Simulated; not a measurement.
# CeAs, PBEsol +U with spin-orbit coupling: a self-consistent calculation at fixed positions

Program: an electronic-structure code (development build), plane waves with its own PAW datasets. The cell is a known structure type with other elements put in, at an estimated volume, with no exact symmetry. It was generated, and needn't be a real material.

## Input

Lengths are in Å, energies in eV and positions fractional. Keys for the starting density, mixing and convergence are left out.

```yaml
crystal:
  lattice:
    - [0.0, 3.00678009, 3.00678009]
    - [3.00678009, 0.0, 3.00678009]
    - [3.00678009, 3.00678009, 0.0]
  atoms:
    - { symbol: Ce, position: [0.999618898, 0.007556963, 0.976337304] }
    - { symbol: As, position: [0.506858806, 0.509420912, 0.473930409] }
kpoints:
  mp_grid: { grid: [5, 5, 5], shift: [0.0, 0.0, 0.0] }
magnetization:
  noncollinear: true
  spin_orbit: true
scf:
  occupations: { method: fermi_dirac }
hamiltonian:
  pseudopotentials: { kind: paw_fr }
  xc: pbesol
  hubbard:
    projectors: all-electron-ortho-atomic
    sites: [{ species: Ce, l: f, u: 4.66, j: 0.59 }]
    double_counting: amf
basis:
  ecutwfc: 420
```

## Result

- Free energy: -11307.0062 eV per cell, -5653.5031 eV per atom (its zero depends on the PAW datasets)
- Energy extrapolated to zero smearing: -11306.9468 eV per cell
- Valence electrons: 27
- k-points at the start of the run: 63
- Spin: spinor wavefunctions, with every site's spin moment under 0.01 μB

Electrons near each atom are the smooth valence density's integral over a sphere (radii in Å: Ce 1.40, As 1.40). The spheres may overlap, only waves up to 11 Å⁻¹ are summed, and the values aren't ionic charges.

| Atom | Electrons |
|---|---|
| Ce 1 | 9.33 |
| As 2 | 14.21 |

Eigenvalues of the Hubbard occupation matrices (spin and orbital together):

- Ce 1 4f: 0.00 0.00 0.01 0.01 0.01 0.01 0.01 0.01 0.02 0.02 0.02 0.02 0.53 0.53

Long-wave Fourier components of the smooth valence density, as its integral over the cell times exp(-iG·r), in electrons:

| h k l | d, Å | Re | Im |
|---|---|---|---|
| 0 0 1 | 3.472 | -5.27 | -0.96 |
| 0 1 0 | 3.472 | -5.34 | 0.38 |
| 1 0 0 | 3.472 | -5.35 | 0.49 |
| 1 1 1 | 3.472 | -5.37 | -0.09 |
| 0 1 1 | 3.007 | 14.7 | 1.52 |
| 1 0 1 | 3.007 | 14.6 | 1.91 |
| 1 1 0 | 3.007 | 14.7 | -1.25 |
| 0 1 -1 | 2.126 | 9.34 | -2.06 |
| 1 0 -1 | 2.126 | 9.40 | -1.85 |
| 1 1 2 | 2.126 | 9.32 | 2.19 |
| 1 2 1 | 2.126 | 9.57 | 0.13 |
| 1 -1 0 | 2.126 | 9.57 | 0.22 |
| 2 1 1 | 2.126 | 9.57 | 0.35 |
| 0 1 2 | 1.813 | -5.20 | -1.45 |

A later search on this cell and these settings reached a state 573 meV per atom lower, so the state above isn't the ground state. An open f shell has many self-consistent states, and a run often ends in a higher one.
